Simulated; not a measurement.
# Ge8O15, r2SCAN: a self-consistent calculation at fixed positions

Program: an electronic-structure code (development build), plane waves with its own PAW datasets. The cell is a crystal's, with a point defect. It was generated, and needn't be a real material.

## Input

Lengths are in Å, energies in eV and positions fractional. Keys for the starting density, mixing and convergence are left out.

```yaml
crystal:
  lattice:
    - [4.45821382, 4.45821382, 0.0]
    - [-4.45821382, 4.45821382, 0.0]
    - [0.0, 0.0, 5.88484225]
  atoms:
    - { symbol: Ge, position: [0.0, 0.011053499, 0.014098851], spin: 0.3333 }
    - { symbol: Ge, position: [0.0, 0.011053499, 0.485901149], spin: 0.3333 }
    - { symbol: Ge, position: [0.5, 0.5, 0.0] }
    - { symbol: Ge, position: [0.5, 0.5, 0.5] }
    - { symbol: Ge, position: [0.5, 0.0, 0.25] }
    - { symbol: Ge, position: [0.5, 0.0, 0.75] }
    - { symbol: Ge, position: [0.0, 0.5, 0.25] }
    - { symbol: Ge, position: [0.0, 0.482814107, 0.75], spin: 0.3333 }
    - { symbol: O, position: [0.304, 0.0, 0.0] }
    - { symbol: O, position: [0.304, 0.0, 0.5] }
    - { symbol: O, position: [0.804, 0.5, 0.0] }
    - { symbol: O, position: [0.804, 0.5, 0.5] }
    - { symbol: O, position: [0.696, 0.0, 0.0] }
    - { symbol: O, position: [0.696, 0.0, 0.5] }
    - { symbol: O, position: [0.196, 0.5, 0.0] }
    - { symbol: O, position: [0.196, 0.5, 0.5] }
    - { symbol: O, position: [0.5, 0.696, 0.25] }
    - { symbol: O, position: [0.5, 0.696, 0.75] }
    - { symbol: O, position: [0.0, 0.196, 0.25] }
    - { symbol: O, position: [0.0, 0.196, 0.75] }
    - { symbol: O, position: [0.5, 0.304, 0.25] }
    - { symbol: O, position: [0.5, 0.304, 0.75] }
    - { symbol: O, position: [0.0, 0.804, 0.25] }
kpoints:
  mp_grid: { grid: [3, 3, 3], shift: [0.0, 0.0, 0.5] }
magnetization:
  spin_polarized: true
scf:
  occupations: { method: fermi_dirac }
hamiltonian:
  pseudopotentials: { kind: paw }
  xc: r2scan
basis:
  ecutwfc: 500
total_charge: 1
```

## Result

- Free energy: -42961.4685 eV per cell, -1867.8899 eV per atom (its zero depends on the PAW datasets)
- Energy extrapolated to zero smearing: -42961.4482 eV per cell
- Valence electrons: 201
- k-points at the start of the run: 8
- Spin: collinear

Electrons near each atom are the smooth valence density's integral over a sphere (radii in Å: Ge 1.40, O 0.95). The spheres may overlap, only waves up to 11 Å⁻¹ are summed, and the values aren't ionic charges. The spin moments are the program's own, from other spheres that don't overlap.

| Atom | Electrons | Spin moment, μB |
|---|---|---|
| Ge 1 | 13.95 | 0.02 |
| Ge 2 | 13.95 | 0.02 |
| Ge 3 | 14.03 | 0.00 |
| Ge 4 | 14.03 | 0.00 |
| Ge 5 | 14.02 | 0.00 |
| Ge 6 | 14.02 | 0.00 |
| Ge 7 | 14.02 | 0.00 |
| Ge 8 | 13.92 | 0.01 |
| O 9 | 5.79 | 0.02 |
| O 10 | 5.79 | 0.02 |
| O 11 | 5.78 | 0.02 |
| O 12 | 5.78 | 0.02 |
| O 13 | 5.79 | 0.02 |
| O 14 | 5.79 | 0.02 |
| O 15 | 5.78 | 0.02 |
| O 16 | 5.78 | 0.02 |
| O 17 | 5.80 | 0.00 |
| O 18 | 5.80 | 0.00 |
| O 19 | 5.90 | 0.00 |
| O 20 | 5.82 | 0.04 |
| O 21 | 5.80 | 0.01 |
| O 22 | 5.80 | 0.00 |
| O 23 | 5.79 | 0.02 |

Long-wave Fourier components of the smooth valence density, as its integral over the cell times exp(-iG·r), in electrons:

| h k l | d, Å | Re | Im |
|---|---|---|---|
| 0 1 0 | 6.305 | -1.88 | -8.36 |
| 1 0 0 | 6.305 | -5.78 | 0.00 |
| 0 0 1 | 5.885 | 0.00 | -7.78 |
| 1 1 0 | 4.458 | -1.73 | -7.76 |
| 1 -1 0 | 4.458 | -1.73 | 7.76 |
| 0 1 1 | 4.302 | 6.09 | -3.66 |
| 0 1 -1 | 4.302 | -6.09 | 3.66 |
| 1 0 1 | 4.302 | 0.00 | -7.24 |
| 1 0 -1 | 4.302 | 0.00 | 7.24 |
| 1 1 1 | 3.554 | 5.64 | -3.39 |
| 1 1 -1 | 3.554 | -5.64 | 3.39 |
| 1 -1 1 | 3.554 | -5.64 | -3.39 |
| 1 -1 -1 | 3.554 | 5.64 | 3.39 |
| 0 2 0 | 3.152 | 88.4 | -3.52 |

This state isn't known to be the ground state.
